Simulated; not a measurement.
# Sm2Fe4, a composed functional: a self-consistent calculation at fixed positions

Program: an electronic-structure code (development build), plane waves with its own PAW datasets. The cell matches entry 1523022 of the Crystallography Open Database, at 0.981 times its volume per atom.

## Input

Lengths are in Å, energies in eV and positions fractional. Keys for the starting density, mixing and convergence are left out.

```yaml
crystal:
  lattice:
    - [0.0, 3.83003337, 3.83003337]
    - [3.83003337, 0.0, 3.83003337]
    - [3.83003337, 3.83003337, 0.0]
  atoms:
    - { symbol: Sm, position: [0.0, 0.0, 0.0] }
    - { symbol: Sm, position: [0.25, 0.25, 0.25] }
    - { symbol: Fe, position: [0.625, 0.625, 0.625] }
    - { symbol: Fe, position: [0.125, 0.625, 0.625] }
    - { symbol: Fe, position: [0.625, 0.625, 0.125] }
    - { symbol: Fe, position: [0.625, 0.125, 0.625] }
kpoints:
  mp_grid: { grid: [4, 4, 4], shift: [0.0, 0.0, 0.0] }
magnetization:
  spin_polarized: false
scf:
  occupations: { method: gaussian, width: 0.0567 }
hamiltonian:
  pseudopotentials: { kind: paw }
  xc:
    exchange: { pbe: { weight: 1.0, kappa: 1.124, mu: 0.2433 } }
    correlation: pbesol
basis:
  ecutwfc: 420
```

## Result

- Free energy: -34556.2955 eV per cell, -5759.3826 eV per atom (its zero depends on the PAW datasets)
- Energy extrapolated to zero smearing: -34556.2607 eV per cell
- Valence electrons: 96
- k-points at the start of the run: 8
- Spin: not polarised

Electrons near each atom are the smooth valence density's integral over a sphere (radii in Å: Sm 1.40, Fe 1.40). The spheres may overlap, only waves up to 11 Å⁻¹ are summed, and the values aren't ionic charges.

| Atom | Electrons |
|---|---|
| Sm 1 | 13.76 |
| Sm 2 | 13.76 |
| Fe 3 | 15.48 |
| Fe 4 | 15.48 |
| Fe 5 | 15.48 |
| Fe 6 | 15.48 |

Long-wave Fourier components of the smooth valence density, as its integral over the cell times exp(-iG·r), in electrons:

| h k l | d, Å | Re | Im |
|---|---|---|---|
| 1 1 1 | 4.423 | -7.55 | -7.55 |
| 0 1 0 | 4.423 | -7.55 | 7.55 |
| 1 0 0 | 4.423 | -7.55 | 7.55 |
| 0 0 1 | 4.423 | -7.55 | 7.55 |
| 1 1 2 | 2.708 | 15.5 | 0.00 |
| 1 2 1 | 2.708 | 15.5 | 0.00 |
| 1 -1 0 | 2.708 | 15.5 | 0.00 |
| 2 1 1 | 2.708 | 15.5 | 0.00 |
| 0 1 -1 | 2.708 | 15.5 | 0.00 |
| 1 0 -1 | 2.708 | 15.5 | 0.00 |
| 0 2 1 | 2.310 | 19.9 | 19.9 |
| 1 2 2 | 2.310 | 19.9 | -19.9 |
| 2 0 1 | 2.310 | 19.9 | 19.9 |
| 2 1 2 | 2.310 | 19.9 | -19.9 |

This state isn't known to be the ground state.
